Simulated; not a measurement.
# Hf4Bi4Au4, PBE: a self-consistent calculation at fixed positions

Program: an electronic-structure code (development build), plane waves with its own PAW datasets. The cell is a known structure type with other elements put in, then strained and with its atoms displaced. It was generated, and needn't be a real material.

## Input

Lengths are in Å, energies in eV and positions fractional. Keys for the starting density, mixing and convergence are left out.

```yaml
crystal:
  lattice:
    - [7.484703, 0.000769, -0.004499]
    - [0.000454, 4.40727, -0.000642]
    - [-0.00518, -0.001254, 8.630343]
  atoms:
    - { symbol: Hf, position: [0.044822, 0.301486, 0.172097] }
    - { symbol: Hf, position: [0.469727, 0.732861, 0.674587] }
    - { symbol: Hf, position: [0.510105, 0.292508, 0.341977] }
    - { symbol: Hf, position: [0.939809, 0.700581, 0.80224] }
    - { symbol: Bi, position: [0.718568, 0.23799, 0.633098] }
    - { symbol: Bi, position: [0.748079, 0.728971, 0.149037] }
    - { symbol: Bi, position: [0.247193, 0.222925, 0.849274] }
    - { symbol: Bi, position: [0.193401, 0.757364, 0.387821] }
    - { symbol: Au, position: [0.17128, 0.239372, 0.546396] }
    - { symbol: Au, position: [0.376419, 0.770804, 0.042494] }
    - { symbol: Au, position: [0.631264, 0.266557, 0.925723] }
    - { symbol: Au, position: [0.836041, 0.743902, 0.446974] }
kpoints:
  mp_grid: { grid: [3, 4, 2], shift: [0.5, 0.0, 0.0] }
magnetization:
  spin_polarized: false
scf:
  occupations: { method: fermi_dirac }
  lower_state_search: "off"
hamiltonian:
  pseudopotentials: { kind: paw }
  xc: pbe
basis:
  ecutwfc: 420
```

## Result

- Free energy: -165065.1026 eV per cell, -13755.4252 eV per atom (its zero depends on the PAW datasets)
- Energy extrapolated to zero smearing: -165064.9487 eV per cell
- Valence electrons: 240
- k-points at the start of the run: 14
- Spin: not polarised

Electrons near each atom are the smooth valence density's integral over a sphere (radii in Å: Hf 1.40, Bi 1.40, Au 1.40). The spheres may overlap, only waves up to 11 Å⁻¹ are summed, and the values aren't ionic charges.

| Atom | Electrons |
|---|---|
| Hf 1 | 23.74 |
| Hf 2 | 23.83 |
| Hf 3 | 23.72 |
| Hf 4 | 23.70 |
| Bi 5 | 13.15 |
| Bi 6 | 13.00 |
| Bi 7 | 13.02 |
| Bi 8 | 13.13 |
| Au 9 | 18.05 |
| Au 10 | 17.79 |
| Au 11 | 17.88 |
| Au 12 | 17.96 |

Long-wave Fourier components of the smooth valence density, as its integral over the cell times exp(-iG·r), in electrons:

| h k l | d, Å | Re | Im |
|---|---|---|---|
| 0 0 1 | 8.630 | -9.42 | 6.84 |
| 1 0 0 | 7.485 | -7.16 | -0.05 |
| 1 0 -1 | 5.658 | 6.16 | 8.72 |
| 1 0 1 | 5.651 | -3.44 | -4.97 |
| 0 1 0 | 4.407 | -18.5 | 0.81 |
| 0 0 2 | 4.315 | -8.86 | 2.75 |
| 0 1 -1 | 3.925 | 18.4 | -5.35 |
| 0 1 1 | 3.925 | -21.7 | 3.37 |
| 1 1 0 | 3.798 | -16.6 | -2.40 |
| 1 -1 0 | 3.797 | 7.68 | -10.9 |
| 2 0 0 | 3.742 | 17.9 | -2.08 |
| 1 0 -2 | 3.740 | -4.75 | -3.38 |
| 1 0 2 | 3.736 | -11.5 | -9.39 |
| 1 1 -1 | 3.478 | -1.00 | -14.1 |

This state isn't known to be the ground state.
